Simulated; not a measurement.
# Cd2Sn2Na4S8, r2SCAN: a self-consistent calculation at fixed positions

Program: an electronic-structure code (development build), plane waves with its own PAW datasets. The cell is a slab in vacuum. It was generated, and needn't be a real material.

## Input

Lengths are in Å, energies in eV and positions fractional. Keys for the starting density, mixing and convergence are left out.

```yaml
crystal:
  lattice:
    - [6.447488, 0.0, 0.0]
    - [-0.691536, -9.321522, 0.0]
    - [0.0, 0.0, 13.850928]
  atoms:
    - { symbol: Cd, position: [0.873275, 0.587757, 0.193515] }
    - { symbol: Cd, position: [0.356508, 0.093631, 0.439855] }
    - { symbol: Sn, position: [0.369722, 0.365416, 0.180866] }
    - { symbol: Sn, position: [0.888007, 0.863736, 0.438899] }
    - { symbol: Na, position: [0.38725, 0.81008, 0.193506] }
    - { symbol: Na, position: [0.865795, 0.310374, 0.425544] }
    - { symbol: Na, position: [0.854388, 0.061135, 0.201394] }
    - { symbol: Na, position: [0.384754, 0.544968, 0.424729] }
    - { symbol: S, position: [0.095844, 0.732447, 0.064119] }
    - { symbol: S, position: [0.571269, 0.217341, 0.291972] }
    - { symbol: S, position: [0.151389, 0.205433, 0.072791] }
    - { symbol: S, position: [0.681338, 0.704187, 0.334452] }
    - { symbol: S, position: [0.620232, 0.961877, 0.057314] }
    - { symbol: S, position: [0.140808, 0.449719, 0.300803] }
    - { symbol: S, position: [0.643263, 0.474882, 0.090225] }
    - { symbol: S, position: [0.096213, 0.951881, 0.341657] }
kpoints:
  mp_grid: { grid: [3, 2, 1], shift: [0.0, 0.5, 0.0] }
magnetization:
  spin_polarized: false
scf:
  occupations: { method: methfessel_paxton, width: 0.0115 }
  lower_state_search: "off"
hamiltonian:
  pseudopotentials: { kind: paw }
  xc: r2scan
basis:
  ecutwfc: 500
```

## Result

- Free energy: -41816.0416 eV per cell, -2613.5026 eV per atom (its zero depends on the PAW datasets)
- Energy extrapolated to zero smearing: -41816.0419 eV per cell
- Valence electrons: 152
- k-points at the start of the run: 3
- Spin: not polarised

Electrons near each atom are the smooth valence density's integral over a sphere (radii in Å: Cd 1.40, Sn 1.40, Na 1.40, S 1.32). The spheres may overlap, only waves up to 11 Å⁻¹ are summed, and the values aren't ionic charges.

| Atom | Electrons |
|---|---|
| Cd 1 | 18.83 |
| Cd 2 | 18.64 |
| Sn 3 | 12.31 |
| Sn 4 | 12.62 |
| Na 5 | 8.25 |
| Na 6 | 8.18 |
| Na 7 | 8.31 |
| Na 8 | 8.32 |
| S 9 | 4.98 |
| S 10 | 5.29 |
| S 11 | 5.07 |
| S 12 | 5.38 |
| S 13 | 4.89 |
| S 14 | 5.40 |
| S 15 | 5.38 |
| S 16 | 5.70 |

Long-wave Fourier components of the smooth valence density, as the integral over the cell of the density times exp(-iG·r), in electrons:

| h k l | d, Å | Re | Im |
|---|---|---|---|
| 0 0 1 | 13.851 | -16.1 | -98.3 |
| 0 1 0 | 9.322 | -0.07 | -0.75 |
| 0 1 1 | 7.733 | -16.3 | 15.8 |
| 0 1 -1 | 7.733 | -18.4 | -3.99 |
| 0 0 2 | 6.926 | -3.58 | 2.41 |
| 1 0 0 | 6.430 | 1.41 | 0.21 |
| 1 0 1 | 5.832 | 5.91 | 3.66 |
| 1 0 -1 | 5.832 | -1.41 | 8.66 |
| 0 1 2 | 5.559 | 26.7 | 12.2 |
| 0 1 -2 | 5.559 | 16.4 | -21.8 |
| 1 -1 0 | 5.486 | 13.7 | -20.3 |
| 1 1 0 | 5.119 | -17.3 | 8.06 |
| 1 -1 1 | 5.100 | -18.1 | -0.75 |
| 1 -1 -1 | 5.100 | 4.65 | 13.8 |

This state isn't known to be the ground state.
